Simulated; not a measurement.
# Sr8F15, PBE: a self-consistent calculation at fixed positions

Program: an electronic-structure code (development build), plane waves with its own PAW datasets. The cell is a crystal's, with a point defect. It was generated, and needn't be a real material.

## Input

Lengths are in Å, energies in eV and positions fractional. Keys for the starting density, mixing and convergence are left out.

```yaml
crystal:
  lattice:
    - [0.0, 5.76631238, 5.76631238]
    - [5.76631238, 0.0, 5.76631238]
    - [5.76631238, 5.76631238, 0.0]
  atoms:
    - { symbol: Sr, position: [0.0, 0.0, 0.0], spin: 0.25 }
    - { symbol: Sr, position: [0.0, 0.0, 0.5], spin: 0.25 }
    - { symbol: Sr, position: [0.0, 0.5, 0.0], spin: 0.25 }
    - { symbol: Sr, position: [0.0, 0.5, 0.5] }
    - { symbol: Sr, position: [0.5, 0.0, 0.0], spin: 0.25 }
    - { symbol: Sr, position: [0.5, 0.0, 0.5] }
    - { symbol: Sr, position: [0.5, 0.5, 0.0] }
    - { symbol: Sr, position: [0.5, 0.5, 0.5] }
    - { symbol: F, position: [0.125, 0.125, 0.125] }
    - { symbol: F, position: [0.125, 0.125, 0.625] }
    - { symbol: F, position: [0.125, 0.625, 0.125] }
    - { symbol: F, position: [0.125, 0.625, 0.625] }
    - { symbol: F, position: [0.625, 0.125, 0.125] }
    - { symbol: F, position: [0.625, 0.125, 0.625] }
    - { symbol: F, position: [0.625, 0.625, 0.125] }
    - { symbol: F, position: [0.625, 0.625, 0.625] }
    - { symbol: F, position: [0.375, 0.375, 0.375] }
    - { symbol: F, position: [0.375, 0.375, 0.875] }
    - { symbol: F, position: [0.375, 0.875, 0.375] }
    - { symbol: F, position: [0.375, 0.875, 0.875] }
    - { symbol: F, position: [0.875, 0.375, 0.375] }
    - { symbol: F, position: [0.875, 0.375, 0.875] }
    - { symbol: F, position: [0.875, 0.875, 0.375] }
kpoints:
  mp_grid: { grid: [3, 3, 3], shift: [0.0, 0.0, 0.0] }
magnetization:
  spin_polarized: true
scf:
  occupations: { method: fermi_dirac }
hamiltonian:
  pseudopotentials: { kind: paw }
  xc: pbe
basis:
  ecutwfc: 420
```

## Result

- Free energy: -40525.2940 eV per cell, -1761.9693 eV per atom (its zero depends on the PAW datasets)
- Energy extrapolated to zero smearing: -40525.2899 eV per cell
- Valence electrons: 185
- k-points at the start of the run: 4
- Spin: collinear
- Total spin moment of the cell: about 1.0 μB

Electrons near each atom are the smooth valence density's integral over a sphere (radii in Å: Sr 1.40, F 0.96). The spheres may overlap, only waves up to 11 Å⁻¹ are summed, and the values aren't ionic charges. The spin moments are the program's own, from other spheres that don't overlap.

| Atom | Electrons | Spin moment, μB |
|---|---|---|
| Sr 1 | 8.07 | 0.02 |
| Sr 2 | 8.07 | 0.02 |
| Sr 3 | 8.07 | 0.02 |
| Sr 4 | 8.07 | 0.00 |
| Sr 5 | 8.07 | 0.02 |
| Sr 6 | 8.07 | 0.00 |
| Sr 7 | 8.07 | 0.00 |
| Sr 8 | 8.07 | 0.00 |
| F 9 | 6.73 | 0.01 |
| F 10 | 6.73 | 0.01 |
| F 11 | 6.73 | 0.01 |
| F 12 | 6.73 | 0.01 |
| F 13 | 6.73 | 0.01 |
| F 14 | 6.73 | 0.01 |
| F 15 | 6.73 | 0.01 |
| F 16 | 6.73 | 0.00 |
| F 17 | 6.73 | 0.00 |
| F 18 | 6.73 | 0.00 |
| F 19 | 6.73 | 0.00 |
| F 20 | 6.73 | 0.00 |
| F 21 | 6.73 | 0.00 |
| F 22 | 6.73 | 0.00 |
| F 23 | 6.73 | 0.00 |

Long-wave Fourier components of the smooth valence density, as its integral over the cell times exp(-iG·r), in electrons:

| h k l | d, Å | Re | Im |
|---|---|---|---|
| 0 0 1 | 6.658 | -4.72 | -4.70 |
| 0 1 0 | 6.658 | -4.72 | -4.70 |
| 1 0 0 | 6.658 | -4.72 | -4.70 |
| 1 1 1 | 6.658 | 4.72 | -4.70 |
| 0 1 1 | 5.766 | 0.00 | -6.56 |
| 1 0 1 | 5.766 | 0.00 | -6.56 |
| 1 1 0 | 5.766 | 0.00 | -6.56 |
| 0 1 -1 | 4.077 | -6.12 | 0.00 |
| 1 0 -1 | 4.077 | -6.12 | 0.00 |
| 1 1 2 | 4.077 | 6.12 | 0.00 |
| 1 2 1 | 4.077 | 6.12 | 0.00 |
| 1 -1 0 | 4.077 | -6.12 | 0.00 |
| 2 1 1 | 4.077 | 6.12 | 0.00 |
| 1 1 -1 | 3.477 | -4.10 | -4.13 |

This state isn't known to be the ground state.
